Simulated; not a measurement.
# Cu2O4Ga2, r2SCAN: a self-consistent calculation at fixed positions

Program: an electronic-structure code (development build), plane waves with its own PAW datasets. The cell is a slab in vacuum. It was generated, and needn't be a real material.

## Input

Lengths are in Å, energies in eV and positions fractional. Keys for the starting density, mixing and convergence are left out.

```yaml
crystal:
  lattice:
    - [2.978606, 0.0, 0.0]
    - [1.433286, 2.67251, 0.0]
    - [0.0, 0.0, 25.97362437]
  atoms:
    - { symbol: Cu, position: [0.324843, 0.335172, 0.53923025] }
    - { symbol: Cu, position: [0.675031, 0.689823, 0.32725506] }
    - { symbol: O, position: [0.290406, 0.304127, 0.47167697] }
    - { symbol: O, position: [0.54557, 0.714232, 0.67274494] }
    - { symbol: O, position: [0.20876, 0.385641, 0.60390111] }
    - { symbol: O, position: [0.53595, 0.723424, 0.39614667] }
    - { symbol: Ga, position: [0.978617, 0.011218, 0.43110693] }
    - { symbol: Ga, position: [0.919198, 0.070626, 0.63414527] }
kpoints:
  mp_grid: { grid: [7, 7, 1], shift: [0.0, 0.0, 0.0] }
magnetization:
  spin_polarized: false
scf:
  occupations: { method: fermi_dirac }
  lower_state_search: "off"
hamiltonian:
  pseudopotentials: { kind: paw }
  xc: r2scan
efield:
  axis: 3
  dipole_correction: true
  amplitude: 0.247
basis:
  ecutwfc: 500
```

## Result

- Free energy: -23114.2712 eV per cell, -2889.2839 eV per atom (its zero depends on the PAW datasets)
- Energy extrapolated to zero smearing: -23114.1984 eV per cell
- Valence electrons: 88
- k-points at the start of the run: 25
- Spin: not polarised

Electrons near each atom are the smooth valence density's integral over a sphere (radii in Å: Cu 1.40, O 0.95, Ga 1.40). The spheres may overlap, only waves up to 11 Å⁻¹ are summed, and the values aren't ionic charges.

| Atom | Electrons |
|---|---|
| Cu 1 | 19.61 |
| Cu 2 | 18.51 |
| O 3 | 5.84 |
| O 4 | 5.63 |
| O 5 | 5.97 |
| O 6 | 5.89 |
| Ga 7 | 13.15 |
| Ga 8 | 13.28 |

Long-wave Fourier components of the smooth valence density, as its integral over the cell times exp(-iG·r), in electrons:

| h k l | d, Å | Re | Im |
|---|---|---|---|
| 0 0 1 | 25.974 | -65.6 | -3.65 |
| 0 0 2 | 12.987 | 17.9 | 0.84 |
| 0 0 3 | 8.658 | 16.5 | 5.98 |
| 0 0 4 | 6.493 | -17.3 | -8.12 |
| 0 0 5 | 5.195 | -1.66 | 1.79 |
| 0 0 6 | 4.329 | 12.3 | 6.07 |
| 0 0 7 | 3.711 | -2.35 | -4.46 |
| 0 0 8 | 3.247 | -15.7 | -9.26 |
| 0 0 9 | 2.886 | 22.5 | 25.0 |
| 0 1 0 | 2.672 | -2.14 | -1.79 |
| 0 1 1 | 2.659 | 17.7 | 12.2 |
| 0 1 -1 | 2.659 | -15.2 | 6.42 |
| 1 0 0 | 2.625 | -4.66 | -0.70 |
| 0 1 2 | 2.618 | -21.5 | -22.3 |

This state isn't known to be the ground state.
